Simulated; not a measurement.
# K8F7O, r2SCAN: a self-consistent calculation at fixed positions

Program: an electronic-structure code (development build), plane waves with its own PAW datasets. The cell is a crystal's, with a point defect. It was generated, and needn't be a real material.

## Input

Lengths are in Å, energies in eV and positions fractional. Keys for the starting density, mixing and convergence are left out.

```yaml
crystal:
  lattice:
    - [0.0, 5.33907752, 5.33907752]
    - [5.33907752, 0.0, 5.33907752]
    - [5.33907752, 5.33907752, 0.0]
  atoms:
    - { symbol: K, position: [0.0, 0.0, 0.0] }
    - { symbol: K, position: [0.0, 0.0, 0.5] }
    - { symbol: K, position: [0.0, 0.5, 0.0] }
    - { symbol: K, position: [0.0, 0.5, 0.5] }
    - { symbol: K, position: [0.5, 0.0, 0.0] }
    - { symbol: K, position: [0.5, 0.0, 0.5] }
    - { symbol: K, position: [0.5, 0.5, 0.0] }
    - { symbol: K, position: [0.5, 0.5, 0.5] }
    - { symbol: F, position: [0.25, 0.25, 0.25] }
    - { symbol: F, position: [0.25, 0.25, 0.75] }
    - { symbol: F, position: [0.25, 0.75, 0.25] }
    - { symbol: F, position: [0.25, 0.75, 0.75] }
    - { symbol: F, position: [0.75, 0.25, 0.25] }
    - { symbol: F, position: [0.75, 0.25, 0.75] }
    - { symbol: F, position: [0.75, 0.75, 0.25] }
    - { symbol: O, position: [0.75, 0.75, 0.75], spin: 1.0 }
kpoints:
  mp_grid: { grid: [3, 3, 3], shift: [0.0, 0.0, 0.0] }
magnetization:
  spin_polarized: true
scf:
  occupations: { method: fermi_dirac, width: 0.038 }
hamiltonian:
  pseudopotentials: { kind: paw }
  xc: r2scan
basis:
  ecutwfc: 500
```

## Result

- Free energy: -18596.3844 eV per cell, -1162.2740 eV per atom (its zero depends on the PAW datasets)
- Energy extrapolated to zero smearing: -18596.3844 eV per cell
- Valence electrons: 127
- k-points at the start of the run: 14 (the crystal's symmetry wasn't imposed)
- Spin: collinear
- Total spin moment of the cell: about 1.0 μB

Electrons near each atom are the smooth valence density's integral over a sphere (radii in Å: K 1.40, F 0.96, O 0.95). The spheres may overlap, only waves up to 11 Å⁻¹ are summed, and the values aren't ionic charges. The spin moments are the program's own, from other spheres that don't overlap.

| Atom | Electrons | Spin moment, μB |
|---|---|---|
| K 1 | 7.87 | 0.00 |
| K 2 | 7.88 | 0.00 |
| K 3 | 7.88 | 0.00 |
| K 4 | 7.86 | 0.01 |
| K 5 | 7.86 | 0.01 |
| K 6 | 7.88 | 0.00 |
| K 7 | 7.88 | 0.00 |
| K 8 | 7.87 | 0.00 |
| F 9 | 6.72 | 0.00 |
| F 10 | 6.72 | 0.00 |
| F 11 | 6.72 | 0.00 |
| F 12 | 6.72 | 0.00 |
| F 13 | 6.72 | 0.00 |
| F 14 | 6.72 | 0.00 |
| F 15 | 6.72 | 0.00 |
| O 16 | 5.41 | 0.92 |

Long-wave Fourier components of the smooth valence density, as its integral over the cell times exp(-iG·r), in electrons:

| h k l | d, Å | Re | Im |
|---|---|---|---|
| 0 0 1 | 6.165 | 0.00 | -1.06 |
| 0 1 0 | 6.165 | 0.00 | -1.06 |
| 1 0 0 | 6.165 | 0.00 | -1.06 |
| 1 1 1 | 6.165 | 0.00 | 1.06 |
| 0 1 1 | 5.339 | 0.96 | 0.00 |
| 1 0 1 | 5.339 | 1.13 | 0.00 |
| 1 1 0 | 5.339 | 1.13 | 0.00 |
| 0 1 -1 | 3.775 | -1.21 | 0.00 |
| 1 0 -1 | 3.775 | -1.07 | 0.00 |
| 1 1 2 | 3.775 | -1.06 | 0.00 |
| 1 2 1 | 3.775 | -1.06 | 0.00 |
| 1 -1 0 | 3.775 | -1.07 | 0.00 |
| 2 1 1 | 3.775 | -1.21 | 0.00 |
| 0 1 2 | 3.220 | 0.00 | 1.00 |

This state isn't known to be the ground state.
